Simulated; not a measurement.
# Hg2La2Rb2Se6, r2SCAN: a self-consistent calculation at fixed positions

Program: an electronic-structure code (development build), plane waves with its own PAW datasets. The cell is a known structure type with other elements put in, then strained and with its atoms displaced. It was generated, and needn't be a real material.

## Input

Lengths are in Å, energies in eV and positions fractional. Keys for the starting density, mixing and convergence are left out.

```yaml
crystal:
  lattice:
    - [4.226278, 0.016632, -0.072859]
    - [2.083415, -7.778728, 0.124643]
    - [0.188849, 0.233607, -11.251122]
  atoms:
    - { symbol: Hg, position: [0.46523, 0.075107, 0.752085] }
    - { symbol: Hg, position: [0.538152, 0.911942, 0.253183] }
    - { symbol: La, position: [0.978931, 0.009439, 0.997727] }
    - { symbol: La, position: [0.010971, 0.989409, 0.496377] }
    - { symbol: Rb, position: [0.730887, 0.519919, 0.75002] }
    - { symbol: Rb, position: [0.247567, 0.486535, 0.245608] }
    - { symbol: Se, position: [0.360784, 0.25523, 0.950048] }
    - { symbol: Se, position: [0.634192, 0.737703, 0.442846] }
    - { symbol: Se, position: [0.606928, 0.748552, 0.055123] }
    - { symbol: Se, position: [0.352097, 0.265586, 0.55075] }
    - { symbol: Se, position: [0.076015, 0.883314, 0.751667] }
    - { symbol: Se, position: [0.952329, 0.119103, 0.253692] }
kpoints:
  mp_grid: { grid: [5, 3, 2], shift: [0.0, 0.5, 0.0] }
magnetization:
  spin_polarized: false
scf:
  occupations: { method: fermi_dirac }
  lower_state_search: "off"
hamiltonian:
  pseudopotentials: { kind: paw }
  xc: r2scan
basis:
  ecutwfc: 500
```

## Result

- Free energy: -79626.8862 eV per cell, -6635.5739 eV per atom (its zero depends on the PAW datasets)
- Energy extrapolated to zero smearing: -79626.8862 eV per cell
- Valence electrons: 176
- k-points at the start of the run: 16
- Spin: not polarised

Electrons near each atom are the smooth valence density's integral over a sphere (radii in Å: Hg 1.40, La 1.40, Rb 1.40, Se 1.40). The spheres may overlap, only waves up to 11 Å⁻¹ are summed, and the values aren't ionic charges.

| Atom | Electrons |
|---|---|
| Hg 1 | 18.73 |
| Hg 2 | 18.76 |
| La 3 | 8.19 |
| La 4 | 8.18 |
| Rb 5 | 7.45 |
| Rb 6 | 7.45 |
| Se 7 | 15.13 |
| Se 8 | 15.14 |
| Se 9 | 15.13 |
| Se 10 | 15.02 |
| Se 11 | 15.22 |
| Se 12 | 15.17 |

Long-wave Fourier components of the smooth valence density, as its integral over the cell times exp(-iG·r), in electrons:

| h k l | d, Å | Re | Im |
|---|---|---|---|
| 0 0 1 | 11.239 | -0.01 | -1.16 |
| 0 1 0 | 7.782 | 53.8 | 1.51 |
| 0 1 -1 | 6.525 | -14.1 | -1.60 |
| 0 1 1 | 6.278 | 16.8 | -0.29 |
| 0 0 2 | 5.620 | -16.0 | 2.44 |
| 0 1 -2 | 4.648 | -24.2 | -4.76 |
| 0 1 2 | 4.469 | -24.7 | -0.03 |
| 1 0 0 | 4.084 | -29.2 | -4.05 |
| 1 1 0 | 4.070 | -29.7 | -5.00 |
| 1 0 1 | 3.893 | 15.5 | -0.59 |
| 0 2 0 | 3.891 | -10.6 | 1.97 |
| 1 1 1 | 3.854 | -17.2 | 0.89 |
| 1 1 -1 | 3.800 | 18.6 | -0.96 |
| 1 0 -1 | 3.786 | -19.5 | -0.05 |

This state isn't known to be the ground state.
